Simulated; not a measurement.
# YbB2, r2SCAN: a self-consistent calculation at fixed positions

Program: an electronic-structure code (development build), plane waves with its own PAW datasets. The cell matches entry 1510855 of the Crystallography Open Database, at 0.985 times its volume per atom.

## Input

Lengths are in Å, energies in eV and positions fractional. Keys for the starting density, mixing and convergence are left out.

```yaml
crystal:
  lattice:
    - [1.616851, 2.800465, 0.0]
    - [-1.616851, 2.800465, 0.0]
    - [0.0, 0.0, 3.712444]
  atoms:
    - { symbol: Yb, position: [0.0, 0.0, 0.0] }
    - { symbol: B, position: [0.3333, 0.3334, 0.5] }
    - { symbol: B, position: [0.6666, 0.6667, 0.5] }
kpoints:
  mp_grid: { grid: [6, 6, 5], shift: [0.0, 0.0, 0.0] }
magnetization:
  spin_polarized: false
scf:
  occupations: { method: fermi_dirac, width: 0.0575 }
  lower_state_search: "off"
hamiltonian:
  pseudopotentials: { kind: paw }
  xc: r2scan
basis:
  ecutwfc: 500
```

## Result

- Free energy: -14120.3816 eV per cell, -4706.7939 eV per atom (its zero depends on the PAW datasets)
- Energy extrapolated to zero smearing: -14120.3570 eV per cell
- Valence electrons: 30
- k-points at the start of the run: 39
- Spin: not polarised

Electrons near each atom are the smooth valence density's integral over a sphere (radii in Å: Yb 1.40, B 1.15). The spheres may overlap, only waves up to 11 Å⁻¹ are summed, and the values aren't ionic charges.

| Atom | Electrons |
|---|---|
| Yb 1 | 22.35 |
| B 2 | 3.07 |
| B 3 | 3.07 |

Long-wave Fourier components of the smooth valence density, as its integral over the cell times exp(-iG·r), in electrons:

| h k l | d, Å | Re | Im |
|---|---|---|---|
| 0 0 1 | 3.712 | 14.7 | 0.00 |
| 0 1 0 | 2.800 | 14.4 | 0.00 |
| 1 0 0 | 2.800 | 14.4 | 0.00 |
| 1 1 0 | 2.800 | 14.4 | 0.00 |
| 0 1 1 | 2.236 | 14.0 | 0.00 |
| 0 1 -1 | 2.236 | 14.0 | 0.00 |
| 1 0 1 | 2.236 | 14.0 | 0.00 |
| 1 0 -1 | 2.236 | 14.0 | 0.00 |
| 1 1 1 | 2.236 | 14.0 | 0.00 |
| 1 1 -1 | 2.236 | 14.0 | 0.00 |
| 0 0 2 | 1.856 | 11.4 | 0.00 |
| 1 -1 0 | 1.617 | 9.14 | 0.00 |
| 1 2 0 | 1.617 | 9.13 | 0.00 |
| 2 1 0 | 1.617 | 9.13 | 0.00 |

This state isn't known to be the ground state.
